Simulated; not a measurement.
# Re2Ag2O8, BLYP: a self-consistent calculation at fixed positions

Program: an electronic-structure code (development build), plane waves with its own PAW datasets. The cell matches entry 2008824 of the Crystallography Open Database, at 0.999 times its volume per atom.

## Input

Lengths are in Å, energies in eV and positions fractional. Keys for the starting density, mixing and convergence are left out.

```yaml
crystal:
  lattice:
    - [0.0, 5.371257, 0.0]
    - [5.371257, 0.0, 0.0]
    - [2.685628, 2.685628, -5.895345]
  atoms:
    - { symbol: Re, position: [0.375, 0.125, 0.75] }
    - { symbol: Re, position: [0.625, 0.875, 0.25] }
    - { symbol: Ag, position: [0.125, 0.375, 0.25] }
    - { symbol: Ag, position: [0.875, 0.625, 0.75] }
    - { symbol: O, position: [0.42408, 0.27248, 0.91624] }
    - { symbol: O, position: [0.77248, 0.65968, 0.41624] }
    - { symbol: O, position: [0.15968, 0.81128, 0.91624] }
    - { symbol: O, position: [0.31128, 0.92408, 0.41624] }
    - { symbol: O, position: [0.57592, 0.72752, 0.08376] }
    - { symbol: O, position: [0.22752, 0.34032, 0.58376] }
    - { symbol: O, position: [0.84032, 0.18872, 0.08376] }
    - { symbol: O, position: [0.68872, 0.07592, 0.58376] }
kpoints:
  mp_grid: { grid: [4, 4, 3], shift: [0.5, 0.5, 0.0] }
magnetization:
  spin_polarized: false
scf:
  occupations: { method: fermi_dirac }
  lower_state_search: "off"
hamiltonian:
  pseudopotentials: { kind: paw }
  xc: blyp
basis:
  ecutwfc: 420
```

## Result

- Free energy: -41548.6484 eV per cell, -3462.3874 eV per atom (its zero depends on the PAW datasets)
- Energy extrapolated to zero smearing: -41548.6484 eV per cell
- Valence electrons: 116
- k-points at the start of the run: 24
- Spin: not polarised

Electrons near each atom are the smooth valence density's integral over a sphere (radii in Å: Re 1.40, Ag 1.40, O 0.95). The spheres may overlap, only waves up to 11 Å⁻¹ are summed, and the values aren't ionic charges.

| Atom | Electrons |
|---|---|
| Re 1 | 15.64 |
| Re 2 | 15.64 |
| Ag 3 | 17.75 |
| Ag 4 | 17.75 |
| O 5 | 5.76 |
| O 6 | 5.76 |
| O 7 | 5.76 |
| O 8 | 5.76 |
| O 9 | 5.76 |
| O 10 | 5.76 |
| O 11 | 5.76 |
| O 12 | 5.76 |

Long-wave Fourier components of the smooth valence density, as its integral over the cell times exp(-iG·r), in electrons:

| h k l | d, Å | Re | Im |
|---|---|---|---|
| 0 1 0 | 4.888 | -0.35 | 0.00 |
| 0 1 1 | 4.888 | -0.35 | 0.00 |
| 1 0 0 | 4.888 | 0.35 | 0.00 |
| 1 0 1 | 4.888 | -0.35 | 0.00 |
| 1 1 0 | 3.193 | -44.8 | 0.00 |
| 1 -1 1 | 3.193 | 44.8 | 0.00 |
| 1 -1 -1 | 3.193 | -44.8 | 0.00 |
| 1 1 2 | 3.193 | 44.8 | 0.00 |
| 0 1 -1 | 3.172 | -0.53 | 0.00 |
| 1 0 -1 | 3.172 | -0.53 | 0.00 |
| 0 1 2 | 3.172 | -0.53 | 0.00 |
| 1 0 2 | 3.172 | 0.53 | 0.00 |
| 0 0 2 | 2.948 | -23.3 | 0.00 |
| 0 2 1 | 2.686 | 20.1 | 0.00 |

This state isn't known to be the ground state.
